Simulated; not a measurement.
# SmNi2Si2, PBE: a self-consistent calculation at fixed positions

Program: an electronic-structure code (development build), plane waves with its own PAW datasets. The cell is strained, with displaced atoms. It was generated, and needn't be a real material.

## Input

Lengths are in Å, energies in eV and positions fractional. Keys for the starting density, mixing and convergence are left out.

```yaml
crystal:
  lattice:
    - [0.05805, 4.037204, -0.003036]
    - [3.935707, 0.05805, -0.045811]
    - [2.051761, 2.051265, -4.719868]
  atoms:
    - { symbol: Sm, position: [0.004906, 0.996653, 0.99493] }
    - { symbol: Ni, position: [0.746687, 0.245531, 0.511506] }
    - { symbol: Ni, position: [0.244752, 0.731504, 0.509883] }
    - { symbol: Si, position: [0.369544, 0.374399, 0.252266] }
    - { symbol: Si, position: [0.617856, 0.639332, 0.736667] }
kpoints:
  mp_grid: { grid: [5, 5, 4], shift: [0.0, 0.5, 0.0] }
magnetization:
  spin_polarized: false
scf:
  occupations: { method: fermi_dirac }
  lower_state_search: "off"
hamiltonian:
  pseudopotentials: { kind: paw }
  xc: pbe
basis:
  ecutwfc: 420
```

## Result

- Free energy: -21195.0398 eV per cell, -4239.0080 eV per atom (its zero depends on the PAW datasets)
- Energy extrapolated to zero smearing: -21194.6384 eV per cell
- Valence electrons: 60
- k-points at the start of the run: 51
- Spin: not polarised

Electrons near each atom are the smooth valence density's integral over a sphere (radii in Å: Sm 1.40, Ni 1.38, Si 1.40). The spheres may overlap, only waves up to 11 Å⁻¹ are summed, and the values aren't ionic charges.

| Atom | Electrons |
|---|---|
| Sm 1 | 13.77 |
| Ni 2 | 18.06 |
| Ni 3 | 18.05 |
| Si 4 | 3.68 |
| Si 5 | 3.90 |

Long-wave Fourier components of the smooth valence density, as its integral over the cell times exp(-iG·r), in electrons:

| h k l | d, Å | Re | Im |
|---|---|---|---|
| 0 0 1 | 4.694 | -20.0 | 2.53 |
| 1 0 1 | 3.709 | 7.70 | -0.17 |
| 1 0 0 | 3.707 | 8.04 | -0.42 |
| 0 1 1 | 3.659 | 9.29 | 0.58 |
| 0 1 0 | 3.598 | 6.61 | 0.23 |
| 1 1 1 | 2.859 | -16.5 | -0.61 |
| 1 -1 0 | 2.777 | -16.6 | 0.94 |
| 0 1 2 | 2.477 | 6.37 | 0.68 |
| 1 0 2 | 2.474 | 8.15 | 0.28 |
| 1 0 -1 | 2.472 | 7.66 | -0.42 |
| 1 1 2 | 2.461 | 31.1 | -0.49 |
| 1 1 0 | 2.423 | 30.6 | 2.32 |
| 0 1 -1 | 2.422 | 8.37 | 0.00 |
| 1 -1 -1 | 2.407 | 30.6 | -0.05 |

This state isn't known to be the ground state.
